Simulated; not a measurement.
# Al9Sr5, PBE: a self-consistent calculation at fixed positions

Program: an electronic-structure code (development build), plane waves with its own PAW datasets. The cell is strained, with displaced atoms. It was generated, and needn't be a real material.

## Input

Lengths are in Å, energies in eV and positions fractional. Keys for the starting density, mixing and convergence are left out.

```yaml
crystal:
  lattice:
    - [5.884226, 0.00071, 0.004414]
    - [-2.941498, 5.091046, -0.009305]
    - [-2.932973, 1.680191, 11.877386]
  atoms:
    - { symbol: Al, position: [0.042988, 0.876113, 0.356449] }
    - { symbol: Al, position: [0.890328, 0.101675, 0.618688] }
    - { symbol: Al, position: [0.017568, 0.970867, 0.007391] }
    - { symbol: Al, position: [0.229486, 0.7751, 0.196817] }
    - { symbol: Al, position: [0.239055, 0.258018, 0.183409] }
    - { symbol: Al, position: [0.751245, 0.73885, 0.198643] }
    - { symbol: Al, position: [0.77537, 0.255826, 0.789593] }
    - { symbol: Al, position: [0.243536, 0.220411, 0.847027] }
    - { symbol: Al, position: [0.774949, 0.704295, 0.824396] }
    - { symbol: Sr, position: [0.281537, 0.651417, 0.954312] }
    - { symbol: Sr, position: [0.691126, 0.271533, 0.051727] }
    - { symbol: Sr, position: [0.55625, 0.560485, 0.481045] }
    - { symbol: Sr, position: [0.246318, 0.786883, 0.65158] }
    - { symbol: Sr, position: [0.829385, 0.2376, 0.324871] }
kpoints:
  mp_grid: { grid: [4, 4, 2], shift: [0.0, 0.0, 0.0] }
magnetization:
  spin_polarized: false
scf:
  occupations: { method: fermi_dirac }
  lower_state_search: "off"
hamiltonian:
  pseudopotentials: { kind: paw }
  xc: pbe
basis:
  ecutwfc: 420
```

## Result

- Free energy: -22559.7766 eV per cell, -1611.4126 eV per atom (its zero depends on the PAW datasets)
- Energy extrapolated to zero smearing: -22559.6867 eV per cell
- Valence electrons: 77
- k-points at the start of the run: 20
- Spin: not polarised

Electrons near each atom are the smooth valence density's integral over a sphere (radii in Å: Al 1.40, Sr 1.40). The spheres may overlap, only waves up to 11 Å⁻¹ are summed, and the values aren't ionic charges.

| Atom | Electrons |
|---|---|
| Al 1 | 2.22 |
| Al 2 | 1.86 |
| Al 3 | 2.19 |
| Al 4 | 2.07 |
| Al 5 | 2.06 |
| Al 6 | 2.19 |
| Al 7 | 1.94 |
| Al 8 | 2.09 |
| Al 9 | 1.97 |
| Sr 10 | 8.17 |
| Sr 11 | 8.17 |
| Sr 12 | 8.00 |
| Sr 13 | 8.05 |
| Sr 14 | 8.15 |

Long-wave Fourier components of the smooth valence density, as its integral over the cell times exp(-iG·r), in electrons:

| h k l | d, Å | Re | Im |
|---|---|---|---|
| 0 0 1 | 11.882 | 4.31 | -2.94 |
| 0 0 2 | 5.941 | 6.60 | 0.62 |
| 1 0 0 | 5.044 | -1.30 | 1.68 |
| 0 1 0 | 5.042 | -5.39 | 1.65 |
| 1 -1 -1 | 5.041 | -8.57 | 0.99 |
| 1 -1 0 | 4.902 | -10.7 | 2.50 |
| 1 0 -1 | 4.899 | -10.2 | -0.82 |
| 0 1 1 | 4.892 | -10.4 | -4.13 |
| 0 1 -1 | 4.426 | 10.5 | -4.51 |
| 1 0 1 | 4.423 | 12.0 | -4.41 |
| 1 -1 -2 | 4.418 | 9.57 | -4.40 |
| 1 -1 1 | 4.150 | -7.13 | -1.53 |
| 1 0 -2 | 4.146 | -5.59 | -2.18 |
| 0 1 2 | 4.138 | -5.37 | -1.31 |

This state isn't known to be the ground state.
